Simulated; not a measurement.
# Se2LiV, PBE: a self-consistent calculation at fixed positions

Program: an electronic-structure code (development build), plane waves with its own PAW datasets. The cell is a known structure type with other elements put in, at an estimated volume. It was generated, and needn't be a real material.

## Input

Lengths are in Å, energies in eV and positions fractional. Keys for the starting density, mixing and convergence are left out.

```yaml
crystal:
  lattice:
    - [3.485041, 0.0, 0.0]
    - [-1.742521, 3.018139, 0.0]
    - [0.0, 0.0, 6.328293]
  atoms:
    - { symbol: Se, position: [0.3333, 0.6667, 0.235] }
    - { symbol: Se, position: [0.6667, 0.3333, 0.765] }
    - { symbol: Li, position: [0.0, 0.0, 0.5] }
    - { symbol: V, position: [0.0, 0.0, 0.0] }
kpoints:
  mp_grid: { grid: [6, 6, 3], shift: [0.0, 0.0, 0.5] }
magnetization:
  spin_polarized: false
scf:
  occupations: { method: fermi_dirac }
  lower_state_search: "off"
hamiltonian:
  pseudopotentials: { kind: paw }
  xc: pbe
basis:
  ecutwfc: 420
```

## Result

- Free energy: -14058.7004 eV per cell, -3514.6751 eV per atom (its zero depends on the PAW datasets)
- Energy extrapolated to zero smearing: -14058.6613 eV per cell
- Valence electrons: 48
- k-points at the start of the run: 34
- Spin: not polarised

Electrons near each atom are the smooth valence density's integral over a sphere (radii in Å: Se 1.40, Li 1.40, V 1.40). The spheres may overlap, only waves up to 11 Å⁻¹ are summed, and the values aren't ionic charges.

| Atom | Electrons |
|---|---|
| Se 1 | 15.23 |
| Se 2 | 15.23 |
| Li 3 | 2.88 |
| V 4 | 12.34 |

Long-wave Fourier components of the smooth valence density, as its integral over the cell times exp(-iG·r), in electrons:

| h k l | d, Å | Re | Im |
|---|---|---|---|
| 0 0 1 | 6.328 | 11.7 | 0.00 |
| 0 0 2 | 3.164 | -11.7 | 0.00 |
| 0 1 0 | 3.018 | -0.71 | 0.00 |
| 1 0 0 | 3.018 | -0.71 | 0.00 |
| 1 -1 0 | 3.018 | -0.72 | 0.00 |
| 0 1 1 | 2.724 | 22.6 | 0.00 |
| 0 1 -1 | 2.724 | -12.6 | 0.00 |
| 1 0 1 | 2.724 | -12.6 | 0.00 |
| 1 0 -1 | 2.724 | 22.6 | 0.00 |
| 1 -1 1 | 2.724 | 22.6 | 0.00 |
| 1 -1 -1 | 2.724 | -12.6 | 0.00 |
| 0 1 2 | 2.184 | 18.8 | 0.00 |
| 0 1 -2 | 2.184 | 13.4 | 0.00 |
| 1 0 2 | 2.184 | 13.4 | 0.00 |

This state isn't known to be the ground state.
